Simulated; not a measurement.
# Rh3SiGd, PBE: a self-consistent calculation at fixed positions

Program: an electronic-structure code (development build), plane waves with its own PAW datasets. The cell is a known structure type with other elements put in, then strained and with its atoms displaced. It was generated, and needn't be a real material.

## Input

Lengths are in Å, energies in eV and positions fractional. Keys for the starting density, mixing and convergence are left out.

```yaml
crystal:
  lattice:
    - [4.355068, 0.009045, -0.025374]
    - [0.009045, 4.394791, -0.024695]
    - [-0.025374, -0.024695, 4.440974]
  atoms:
    - { symbol: Rh, position: [0.013886, 0.460206, 0.497639] }
    - { symbol: Rh, position: [0.436519, 0.045982, 0.531782] }
    - { symbol: Rh, position: [0.462201, 0.503643, 0.013641] }
    - { symbol: Si, position: [0.51799, 0.516387, 0.440901] }
    - { symbol: Gd, position: [0.028064, 0.009993, 0.014405] }
kpoints:
  mp_grid: { grid: [4, 4, 4], shift: [0.5, 0.5, 0.0] }
magnetization:
  spin_polarized: false
scf:
  occupations: { method: fermi_dirac }
  lower_state_search: "off"
hamiltonian:
  pseudopotentials: { kind: paw }
  xc: pbe
basis:
  ecutwfc: 420
```

## Result

- Free energy: -29170.8137 eV per cell, -5834.1627 eV per atom (its zero depends on the PAW datasets)
- Energy extrapolated to zero smearing: -29170.3459 eV per cell
- Valence electrons: 73
- k-points at the start of the run: 32
- Spin: not polarised

Electrons near each atom are the smooth valence density's integral over a sphere (radii in Å: Rh 1.40, Si 1.40, Gd 1.40). The spheres may overlap, only waves up to 11 Å⁻¹ are summed, and the values aren't ionic charges.

| Atom | Electrons |
|---|---|
| Rh 1 | 16.57 |
| Rh 2 | 16.54 |
| Rh 3 | 16.63 |
| Si 4 | 5.66 |
| Gd 5 | 15.88 |

Long-wave Fourier components of the smooth valence density, as its integral over the cell times exp(-iG·r), in electrons:

| h k l | d, Å | Re | Im |
|---|---|---|---|
| 0 0 1 | 4.441 | -1.95 | -0.79 |
| 0 1 0 | 4.395 | -2.42 | -7.58 |
| 1 0 0 | 4.355 | -1.04 | -11.8 |
| 0 1 -1 | 3.141 | 0.59 | 2.56 |
| 1 0 -1 | 3.127 | -0.51 | 2.24 |
| 0 1 1 | 3.106 | 1.74 | 8.07 |
| 1 1 0 | 3.099 | 0.59 | -3.47 |
| 1 0 1 | 3.091 | 0.43 | -1.17 |
| 1 -1 0 | 3.087 | 3.65 | -1.79 |
| 1 1 -1 | 2.561 | 35.1 | 5.92 |
| 1 -1 -1 | 2.535 | 31.2 | 7.14 |
| 1 -1 1 | 2.534 | 33.8 | 0.92 |
| 1 1 1 | 2.523 | 34.8 | -1.15 |
| 0 0 2 | 2.220 | 30.2 | -5.31 |

This state isn't known to be the ground state.
